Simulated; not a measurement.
# Co4Ru2, BLYP: a self-consistent calculation at fixed positions

Program: an electronic-structure code (development build), plane waves with its own PAW datasets. The cell is a known structure type with other elements put in, at an estimated volume. It was generated, and needn't be a real material.

## Input

Lengths are in Å, energies in eV and positions fractional. Keys for the starting density, mixing and convergence are left out.

```yaml
crystal:
  lattice:
    - [-2.56938259, 2.56938259, 2.28948163]
    - [2.56938259, -2.56938259, 2.28948163]
    - [2.56938259, 2.56938259, -2.28948163]
  atoms:
    - { symbol: Co, position: [0.665, 0.165, 0.83] }
    - { symbol: Co, position: [0.165, 0.335, 0.5] }
    - { symbol: Co, position: [0.335, 0.835, 0.17] }
    - { symbol: Co, position: [0.835, 0.665, 0.5] }
    - { symbol: Ru, position: [0.25, 0.25, 0.0] }
    - { symbol: Ru, position: [0.75, 0.75, 0.0] }
kpoints:
  mp_grid: { grid: [5, 5, 5], shift: [0.0, 0.0, 0.0] }
magnetization:
  spin_polarized: false
scf:
  occupations: { method: fermi_dirac }
  lower_state_search: "off"
hamiltonian:
  pseudopotentials: { kind: paw }
  xc: blyp
basis:
  ecutwfc: 420
```

## Result

- Free energy: -32312.4575 eV per cell, -5385.4096 eV per atom (its zero depends on the PAW datasets)
- Energy extrapolated to zero smearing: -32312.3190 eV per cell
- Valence electrons: 100
- k-points at the start of the run: 18
- Spin: not polarised

Electrons near each atom are the smooth valence density's integral over a sphere (radii in Å: Co 1.39, Ru 1.40). The spheres may overlap, only waves up to 11 Å⁻¹ are summed, and the values aren't ionic charges.

| Atom | Electrons |
|---|---|
| Co 1 | 17.88 |
| Co 2 | 17.88 |
| Co 3 | 17.88 |
| Co 4 | 17.88 |
| Ru 5 | 16.85 |
| Ru 6 | 16.85 |

Long-wave Fourier components of the smooth valence density, as its integral over the cell times exp(-iG·r), in electrons:

| h k l | d, Å | Re | Im |
|---|---|---|---|
| 0 0 1 | 3.634 | 8.19 | 0.00 |
| 1 -1 0 | 3.634 | 8.19 | 0.00 |
| 1 -1 1 | 2.569 | -5.89 | 0.00 |
| 1 -1 -1 | 2.569 | -5.89 | 0.00 |
| 1 1 -1 | 2.289 | 28.4 | 0.00 |
| 0 1 1 | 2.054 | 29.7 | 0.00 |
| 0 1 -2 | 2.054 | -29.7 | 0.00 |
| 1 0 1 | 2.054 | -29.7 | 0.00 |
| 1 0 -2 | 2.054 | 29.7 | 0.00 |
| 1 -2 0 | 2.054 | -29.7 | 0.00 |
| 1 -2 1 | 2.054 | 29.7 | 0.00 |
| 2 -1 0 | 2.054 | 29.7 | 0.00 |
| 2 -1 -1 | 2.054 | -29.7 | 0.00 |
| 0 2 -1 | 1.937 | -20.6 | 0.00 |

This state isn't known to be the ground state.
